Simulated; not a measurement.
# Al4W4S16, PBE: a self-consistent calculation at fixed positions

Program: an electronic-structure code (development build), plane waves with its own PAW datasets. The cell is a slab in vacuum. It was generated, and needn't be a real material.

## Input

Lengths are in Å, energies in eV and positions fractional. Keys for the starting density, mixing and convergence are left out.

```yaml
crystal:
  lattice:
    - [6.801588, 0.0, 0.0]
    - [2.797785, -5.884217, 0.0]
    - [0.0, 0.0, 19.037039]
  atoms:
    - { symbol: Al, position: [0.281373, 0.28338, 0.1293] }
    - { symbol: Al, position: [0.335997, 0.244232, 0.430213] }
    - { symbol: Al, position: [0.73836, 0.779763, 0.118529] }
    - { symbol: Al, position: [0.809041, 0.713394, 0.420524] }
    - { symbol: W, position: [0.283944, 0.755255, 0.277352] }
    - { symbol: W, position: [0.303903, 0.772923, 0.568586] }
    - { symbol: W, position: [0.800007, 0.212243, 0.268001] }
    - { symbol: W, position: [0.886121, 0.212642, 0.576717] }
    - { symbol: S, position: [0.925471, 0.408103, 0.182225] }
    - { symbol: S, position: [0.984074, 0.370395, 0.47543] }
    - { symbol: S, position: [0.633449, 0.094778, 0.054633] }
    - { symbol: S, position: [0.63529, 0.084074, 0.367149] }
    - { symbol: S, position: [0.123887, 0.592549, 0.047251] }
    - { symbol: S, position: [0.148003, 0.589907, 0.360754] }
    - { symbol: S, position: [0.44984, 0.903511, 0.174503] }
    - { symbol: S, position: [0.483696, 0.906132, 0.477454] }
    - { symbol: S, position: [0.171721, 0.110606, 0.030552] }
    - { symbol: S, position: [0.155812, 0.114851, 0.330404] }
    - { symbol: S, position: [0.91773, 0.874956, 0.201779] }
    - { symbol: S, position: [0.910178, 0.881572, 0.510328] }
    - { symbol: S, position: [0.424232, 0.406993, 0.221979] }
    - { symbol: S, position: [0.483373, 0.40232, 0.496278] }
    - { symbol: S, position: [0.561469, 0.59236, 0.033772] }
    - { symbol: S, position: [0.671134, 0.606957, 0.327472] }
kpoints:
  mp_grid: { grid: [3, 3, 1], shift: [0.0, 0.5, 0.0] }
magnetization:
  spin_polarized: false
scf:
  occupations: { method: fermi_dirac }
  lower_state_search: "off"
hamiltonian:
  pseudopotentials: { kind: paw }
  xc: pbe
basis:
  ecutwfc: 420
```

## Result

- Free energy: -58117.7926 eV per cell, -2421.5747 eV per atom (its zero depends on the PAW datasets)
- Energy extrapolated to zero smearing: -58117.4600 eV per cell
- Valence electrons: 164
- k-points at the start of the run: 5
- Spin: not polarised

Electrons near each atom are the smooth valence density's integral over a sphere (radii in Å: Al 1.40, W 1.40, S 1.32). The spheres may overlap, only waves up to 11 Å⁻¹ are summed, and the values aren't ionic charges.

| Atom | Electrons |
|---|---|
| Al 1 | 2.29 |
| Al 2 | 2.91 |
| Al 3 | 2.71 |
| Al 4 | 2.72 |
| W 5 | 12.37 |
| W 6 | 11.93 |
| W 7 | 12.27 |
| W 8 | 12.03 |
| S 9 | 5.34 |
| S 10 | 5.46 |
| S 11 | 5.15 |
| S 12 | 5.48 |
| S 13 | 5.02 |
| S 14 | 5.48 |
| S 15 | 5.47 |
| S 16 | 5.49 |
| S 17 | 4.88 |
| S 18 | 5.39 |
| S 19 | 5.41 |
| S 20 | 5.31 |
| S 21 | 5.53 |
| S 22 | 5.34 |
| S 23 | 4.86 |
| S 24 | 5.38 |

Long-wave Fourier components of the smooth valence density, as its integral over the cell times exp(-iG·r), in electrons:

| h k l | d, Å | Re | Im |
|---|---|---|---|
| 0 0 1 | 19.037 | -35.5 | -70.5 |
| 0 0 2 | 9.518 | 10.7 | -15.6 |
| 0 0 3 | 6.346 | -1.55 | 25.1 |
| 1 0 0 | 6.143 | 2.10 | -2.87 |
| 0 1 0 | 5.884 | 6.37 | 0.43 |
| 1 0 1 | 5.846 | -3.80 | 3.13 |
| 1 0 -1 | 5.846 | -6.55 | -2.63 |
| 1 1 0 | 5.623 | 28.5 | -10.8 |
| 0 1 1 | 5.622 | -3.56 | 0.23 |
| 0 1 -1 | 5.622 | -5.10 | -0.66 |
| 1 1 1 | 5.393 | -14.9 | 2.03 |
| 1 1 -1 | 5.393 | -20.6 | 12.2 |
| 1 0 2 | 5.161 | -1.17 | -6.84 |
| 1 0 -2 | 5.161 | -1.14 | 0.48 |

This state isn't known to be the ground state.
